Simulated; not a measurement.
# Ga6Ta3, r2SCAN: a self-consistent calculation at fixed positions

Program: an electronic-structure code (development build), plane waves with its own PAW datasets. The cell is a known structure type with other elements put in, then strained and with its atoms displaced. It was generated, and needn't be a real material.

## Input

Lengths are in Å, energies in eV and positions fractional. Keys for the starting density, mixing and convergence are left out.

```yaml
crystal:
  lattice:
    - [2.567436, 4.226322, -0.028385]
    - [-2.602234, 4.246412, 0.056598]
    - [-0.115822, 0.0222, 6.947063]
  atoms:
    - { symbol: Ga, position: [0.161585, 0.162691, 0.505493] }
    - { symbol: Ga, position: [0.84529, 0.342808, 0.820513] }
    - { symbol: Ga, position: [0.688829, 0.14218, 0.162771] }
    - { symbol: Ga, position: [0.855742, 0.821551, 0.513447] }
    - { symbol: Ga, position: [0.185238, 0.666396, 0.83045] }
    - { symbol: Ga, position: [0.324778, 0.856541, 0.171628] }
    - { symbol: Ta, position: [0.49359, 0.505647, 0.505424] }
    - { symbol: Ta, position: [0.485672, 0.006, 0.839984] }
    - { symbol: Ta, position: [0.016434, 0.507015, 0.174569] }
kpoints:
  mp_grid: { grid: [4, 4, 3], shift: [0.0, 0.5, 0.0] }
magnetization:
  spin_polarized: false
scf:
  occupations: { method: fermi_dirac }
  lower_state_search: "off"
hamiltonian:
  pseudopotentials: { kind: paw }
  xc: r2scan
basis:
  ecutwfc: 500
```

## Result

- Free energy: -52574.4459 eV per cell, -5841.6051 eV per atom (its zero depends on the PAW datasets)
- Energy extrapolated to zero smearing: -52574.3316 eV per cell
- Valence electrons: 117
- k-points at the start of the run: 24
- Spin: not polarised

Electrons near each atom are the smooth valence density's integral over a sphere (radii in Å: Ga 1.40, Ta 1.40). The spheres may overlap, only waves up to 11 Å⁻¹ are summed, and the values aren't ionic charges.

| Atom | Electrons |
|---|---|
| Ga 1 | 12.28 |
| Ga 2 | 12.24 |
| Ga 3 | 12.16 |
| Ga 4 | 12.22 |
| Ga 5 | 12.28 |
| Ga 6 | 12.25 |
| Ta 7 | 11.07 |
| Ta 8 | 11.12 |
| Ta 9 | 11.03 |

Long-wave Fourier components of the smooth valence density, as its integral over the cell times exp(-iG·r), in electrons:

| h k l | d, Å | Re | Im |
|---|---|---|---|
| 0 0 1 | 6.944 | -1.15 | 1.83 |
| 0 1 0 | 4.427 | 3.14 | 1.29 |
| 1 0 0 | 4.396 | 4.45 | -3.50 |
| 1 1 0 | 4.236 | 1.59 | -0.74 |
| 0 1 1 | 3.788 | 1.01 | -6.44 |
| 1 0 -1 | 3.757 | -3.95 | -2.30 |
| 0 1 -1 | 3.681 | 0.21 | 5.58 |
| 1 0 1 | 3.674 | -3.70 | 2.25 |
| 1 1 1 | 3.627 | 3.86 | 1.26 |
| 1 1 -1 | 3.606 | 0.40 | -0.42 |
| 0 0 2 | 3.472 | -1.94 | -3.14 |
| 0 1 2 | 2.775 | 3.33 | -6.83 |
| 1 0 -2 | 2.758 | -0.70 | -2.08 |
| 1 1 2 | 2.694 | -2.73 | 1.93 |

This state isn't known to be the ground state.
